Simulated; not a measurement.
# Li2P2H4O4, a composed functional: a self-consistent calculation at fixed positions

Program: an electronic-structure code (development build), plane waves with its own PAW datasets. The cell is strained, with displaced atoms. It was generated, and needn't be a real material.

## Input

Lengths are in Å, energies in eV and positions fractional. Keys for the starting density, mixing and convergence are left out.

```yaml
crystal:
  lattice:
    - [-0.009549, 5.30941, 0.025353]
    - [4.563327, -2.663116, 0.031166]
    - [1.93955, -0.03335, -6.066881]
  atoms:
    - { symbol: Li, position: [0.262976, 0.009779, 0.996872] }
    - { symbol: Li, position: [0.753674, 0.993222, 0.003887] }
    - { symbol: P, position: [0.803291, 0.617673, 0.745227] }
    - { symbol: P, position: [0.193912, 0.385062, 0.265104] }
    - { symbol: H, position: [0.665167, 0.689912, 0.568062] }
    - { symbol: H, position: [0.957771, 0.298004, 0.416555] }
    - { symbol: H, position: [0.333294, 0.32106, 0.420941] }
    - { symbol: H, position: [0.025979, 0.691968, 0.582871] }
    - { symbol: O, position: [0.921111, 0.826651, 0.868173] }
    - { symbol: O, position: [0.086031, 0.160222, 0.137798] }
    - { symbol: O, position: [0.629727, 0.286537, 0.841131] }
    - { symbol: O, position: [0.338685, 0.707426, 0.1584] }
kpoints:
  mp_grid: { grid: [4, 4, 3], shift: [0.5, 0.0, 0.5] }
magnetization:
  spin_polarized: false
scf:
  occupations: { method: fermi_dirac, width: 0.1345 }
  lower_state_search: "off"
hamiltonian:
  pseudopotentials: { kind: paw }
  xc: { exchange: { rpw86: 0.37, b88: 0.63 }, correlation: pbe }
basis:
  ecutwfc: 420
```

## Result

- Free energy: -4286.1328 eV per cell, -357.1777 eV per atom (its zero depends on the PAW datasets)
- Energy extrapolated to zero smearing: -4286.1328 eV per cell
- Valence electrons: 44
- k-points at the start of the run: 24
- Spin: not polarised

Electrons near each atom are the smooth valence density's integral over a sphere (radii in Å: Li 1.40, P 1.39, H 0.66, O 0.95). The spheres may overlap, only waves up to 11 Å⁻¹ are summed, and the values aren't ionic charges.

| Atom | Electrons |
|---|---|
| Li 1 | 4.27 |
| Li 2 | 3.78 |
| P 3 | 8.88 |
| P 4 | 8.66 |
| H 5 | 0.79 |
| H 6 | 0.81 |
| H 7 | 0.87 |
| H 8 | 0.80 |
| O 9 | 6.07 |
| O 10 | 5.97 |
| O 11 | 6.00 |
| O 12 | 6.02 |

Long-wave Fourier components of the smooth valence density, as its integral over the cell times exp(-iG·r), in electrons:

| h k l | d, Å | Re | Im |
|---|---|---|---|
| 0 0 1 | 6.085 | 15.0 | -0.19 |
| 1 -1 0 | 4.535 | 5.78 | -1.07 |
| 1 0 0 | 4.532 | 5.55 | -0.79 |
| 0 1 0 | 4.355 | 1.78 | 0.17 |
| 0 1 1 | 4.173 | 4.53 | 0.09 |
| 1 -1 -1 | 3.956 | -14.5 | -1.16 |
| 1 0 1 | 3.918 | -14.2 | -1.13 |
| 1 0 -1 | 3.405 | 15.9 | 0.33 |
| 1 -1 1 | 3.383 | 16.1 | -0.66 |
| 0 1 -1 | 3.131 | 9.02 | 0.38 |
| 0 0 2 | 3.042 | -2.82 | 0.26 |
| 0 1 2 | 2.934 | 8.62 | -0.04 |
| 1 -1 -2 | 2.740 | -8.40 | -0.24 |
| 1 0 2 | 2.715 | -8.47 | -0.02 |

This state isn't known to be the ground state.
